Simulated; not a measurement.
# MoCs2F6, PBE +U: a self-consistent calculation at fixed positions

Program: an electronic-structure code (development build), plane waves with its own PAW datasets. The cell is a known structure type with other elements put in, at an estimated volume. It was generated, and needn't be a real material.

## Input

Lengths are in Å, energies in eV and positions fractional. Keys for the starting density, mixing and convergence are left out.

```yaml
crystal:
  lattice:
    - [0.0, 4.53937445, 4.53937445]
    - [4.53937445, 0.0, 4.53937445]
    - [4.53937445, 4.53937445, 0.0]
  atoms:
    - { symbol: Mo, position: [0.0, 0.0, 0.0], spin: 2.0 }
    - { symbol: Cs, position: [0.25, 0.25, 0.25] }
    - { symbol: Cs, position: [0.75, 0.75, 0.75] }
    - { symbol: F, position: [0.782817112, 0.217182888, 0.217182888] }
    - { symbol: F, position: [0.217182888, 0.782817112, 0.782817112] }
    - { symbol: F, position: [0.217182888, 0.782817112, 0.217182888] }
    - { symbol: F, position: [0.782817112, 0.217182888, 0.782817112] }
    - { symbol: F, position: [0.217182888, 0.217182888, 0.782817112] }
    - { symbol: F, position: [0.782817112, 0.782817112, 0.217182888] }
kpoints:
  mp_grid: { grid: [4, 4, 4], shift: [0.0, 0.0, 0.0] }
magnetization:
  spin_polarized: true
scf:
  occupations: { method: fermi_dirac, width: 0.0371 }
hamiltonian:
  pseudopotentials: { kind: paw }
  xc: pbe
  hubbard:
    projectors: all-electron-ortho-atomic
    sites: [{ species: Mo, l: d, u_eff: 1.77 }]
basis:
  ecutwfc: 420
```

## Result

- Free energy: -21154.0501 eV per cell, -2350.4500 eV per atom (its zero depends on the PAW datasets)
- Energy extrapolated to zero smearing: -21154.0501 eV per cell
- Valence electrons: 74
- k-points at the start of the run: 36 (the crystal's symmetry wasn't imposed)
- Spin: collinear
- Total spin moment of the cell: about 2.0 μB

Electrons near each atom are the smooth valence density's integral over a sphere (radii in Å: Mo 1.40, Cs 1.40, F 0.96). The spheres may overlap, only waves up to 11 Å⁻¹ are summed, and the values aren't ionic charges. The spin moments are the program's own, from other spheres that don't overlap.

| Atom | Electrons | Spin moment, μB |
|---|---|---|
| Mo 1 | 13.11 | 1.08 |
| Cs 2 | 6.70 | 0.00 |
| Cs 3 | 6.70 | 0.00 |
| F 4 | 6.71 | 0.03 |
| F 5 | 6.71 | 0.03 |
| F 6 | 6.71 | 0.03 |
| F 7 | 6.71 | 0.03 |
| F 8 | 6.71 | 0.03 |
| F 9 | 6.71 | 0.03 |

Eigenvalues of the Hubbard occupation matrices (spin up; spin down):

- Mo 1 4d: 0.25 0.31 0.31 0.98 0.98; 0.18 0.18 0.21 0.28 0.28

Long-wave Fourier components of the smooth valence density, as its integral over the cell times exp(-iG·r), in electrons:

| h k l | d, Å | Re | Im |
|---|---|---|---|
| 0 0 1 | 5.242 | 18.9 | 0.00 |
| 0 1 0 | 5.242 | 18.9 | 0.00 |
| 1 0 0 | 5.242 | 18.9 | 0.00 |
| 1 1 1 | 5.242 | 18.9 | 0.00 |
| 0 1 1 | 4.539 | 13.4 | 0.00 |
| 1 0 1 | 4.539 | 13.4 | 0.00 |
| 1 1 0 | 4.539 | 13.4 | 0.00 |
| 0 1 -1 | 3.210 | 5.45 | 0.00 |
| 1 0 -1 | 3.210 | 5.32 | 0.00 |
| 1 1 2 | 3.210 | 5.32 | 0.00 |
| 1 2 1 | 3.210 | 5.45 | 0.00 |
| 1 -1 0 | 3.210 | 5.45 | 0.00 |
| 2 1 1 | 3.210 | 5.32 | 0.00 |
| 0 1 2 | 2.737 | 5.00 | 0.00 |

This state isn't known to be the ground state.
